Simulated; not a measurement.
# Sn2Y2S2, r2SCAN: a self-consistent calculation at fixed positions

Program: an electronic-structure code (development build), plane waves with its own PAW datasets. The cell is a known structure type with other elements put in, then strained and with its atoms displaced. It was generated, and needn't be a real material.

## Input

Lengths are in Å, energies in eV and positions fractional. Keys for the starting density, mixing and convergence are left out.

```yaml
crystal:
  lattice:
    - [-0.090803, 3.829725, -0.016887]
    - [3.948402, -0.090803, -0.040817]
    - [2.017555, 1.906181, -9.355219]
  atoms:
    - { symbol: Sn, position: [0.526902, 0.002767, 0.002875] }
    - { symbol: Sn, position: [0.008004, 0.45669, 0.016831] }
    - { symbol: "Y", position: [0.199221, 0.157788, 0.691465] }
    - { symbol: "Y", position: [0.856091, 0.826223, 0.285755] }
    - { symbol: S, position: [0.333977, 0.275001, 0.393417] }
    - { symbol: S, position: [0.678846, 0.676421, 0.646924] }
kpoints:
  mp_grid: { grid: [5, 5, 2], shift: [0.5, 0.5, 0.5] }
magnetization:
  spin_polarized: false
scf:
  occupations: { method: fermi_dirac }
  lower_state_search: "off"
hamiltonian:
  pseudopotentials: { kind: paw }
  xc: r2scan
basis:
  ecutwfc: 500
```

## Result

- Free energy: -21616.2826 eV per cell, -3602.7138 eV per atom (its zero depends on the PAW datasets)
- Energy extrapolated to zero smearing: -21616.2381 eV per cell
- Valence electrons: 62
- k-points at the start of the run: 25
- Spin: not polarised

Electrons near each atom are the smooth valence density's integral over a sphere (radii in Å: Sn 1.40, Y 1.40, S 1.32). The spheres may overlap, only waves up to 11 Å⁻¹ are summed, and the values aren't ionic charges.

| Atom | Electrons |
|---|---|
| Sn 1 | 12.54 |
| Sn 2 | 12.54 |
| Y 3 | 8.79 |
| Y 4 | 8.76 |
| S 5 | 5.39 |
| S 6 | 5.44 |

Long-wave Fourier components of the smooth valence density, as its integral over the cell times exp(-iG·r), in electrons:

| h k l | d, Å | Re | Im |
|---|---|---|---|
| 0 0 1 | 9.325 | 12.6 | -1.06 |
| 0 0 2 | 4.662 | 8.80 | -4.45 |
| 0 1 1 | 3.875 | 5.56 | -0.99 |
| 0 1 0 | 3.844 | 4.76 | -2.84 |
| 1 0 1 | 3.755 | 7.00 | -0.29 |
| 1 0 0 | 3.742 | 2.70 | 0.24 |
| 0 1 2 | 3.361 | -4.15 | -3.71 |
| 0 1 -1 | 3.301 | -5.12 | -1.44 |
| 1 0 2 | 3.272 | -4.87 | -1.82 |
| 1 0 -1 | 3.246 | -4.79 | 5.07 |
| 0 0 3 | 3.108 | 28.2 | -2.81 |
| 1 -1 0 | 2.813 | -0.89 | 0.58 |
| 0 1 3 | 2.738 | -5.17 | 0.31 |
| 1 -1 -1 | 2.699 | -19.9 | 3.59 |

This state isn't known to be the ground state.
